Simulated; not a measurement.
# SeK2Sn6, ωPBEh: a self-consistent calculation at fixed positions

Program: an electronic-structure code (development build), plane waves with its own PAW datasets. The cell is a known structure type with other elements put in, at an estimated volume. It was generated, and needn't be a real material.

## Input

Lengths are in Å, energies in eV and positions fractional. Keys for the starting density, mixing and convergence are left out.

```yaml
crystal:
  lattice:
    - [0.0, 4.876016, 4.876016]
    - [4.876016, 0.0, 4.876016]
    - [4.876016, 4.876016, 0.0]
  atoms:
    - { symbol: Se, position: [0.0, 0.0, 0.0] }
    - { symbol: K, position: [0.25, 0.25, 0.25] }
    - { symbol: K, position: [0.75, 0.75, 0.75] }
    - { symbol: Sn, position: [0.76, 0.24, 0.24] }
    - { symbol: Sn, position: [0.24, 0.76, 0.24] }
    - { symbol: Sn, position: [0.24, 0.76, 0.76] }
    - { symbol: Sn, position: [0.76, 0.24, 0.76] }
    - { symbol: Sn, position: [0.24, 0.24, 0.76] }
    - { symbol: Sn, position: [0.76, 0.76, 0.24] }
kpoints:
  mp_grid: { grid: [2, 2, 2], shift: [0, 0, 0] }
magnetization:
  spin_polarized: false
scf:
  occupations: { method: fermi_dirac }
hamiltonian:
  pseudopotentials: { kind: paw }
  xc: wpbeh
basis:
  ecutwfc: 420
```

## Result

The hybrid ran on the mesh above. Its free energy and density were then corrected to a 3×3×3 mesh, by adding the change that a PBE run showed between the two meshes.

- Free energy: -44691.9717 eV per cell, -4965.7746 eV per atom (its zero depends on the PAW datasets)
- Valence electrons: 118
- k-points at the start of the run: 3
- Spin: not polarised

Electrons near each atom are the smooth valence density's integral over a sphere (radii in Å: Se 1.40, K 1.40, Sn 1.40). The spheres may overlap, only waves up to 11 Å⁻¹ are summed, and the values aren't ionic charges.

| Atom | Electrons |
|---|---|
| Se 1 | 16.30 |
| K 2 | 7.95 |
| K 3 | 7.95 |
| Sn 4 | 12.34 |
| Sn 5 | 12.34 |
| Sn 6 | 12.34 |
| Sn 7 | 12.34 |
| Sn 8 | 12.34 |
| Sn 9 | 12.34 |

Long-wave Fourier components of the smooth valence density, as its integral over the cell times exp(-iG·r), in electrons:

| h k l | d, Å | Re | Im |
|---|---|---|---|
| 0 0 1 | 5.630 | 18.4 | 0.00 |
| 0 1 0 | 5.630 | 18.4 | 0.00 |
| 1 0 0 | 5.630 | 18.4 | 0.00 |
| 1 1 1 | 5.630 | 18.4 | 0.00 |
| 0 1 1 | 4.876 | 21.9 | 0.00 |
| 1 0 1 | 4.876 | 21.9 | 0.00 |
| 1 1 0 | 4.876 | 21.9 | 0.00 |
| 0 1 -1 | 3.448 | 5.10 | 0.00 |
| 1 0 -1 | 3.448 | 5.10 | 0.00 |
| 1 1 2 | 3.448 | 5.10 | 0.00 |
| 1 -1 0 | 3.448 | 5.10 | 0.00 |
| 1 2 1 | 3.448 | 5.10 | 0.00 |
| 2 1 1 | 3.448 | 5.10 | 0.00 |
| 0 1 2 | 2.940 | 9.77 | 0.00 |

This state isn't known to be the ground state.
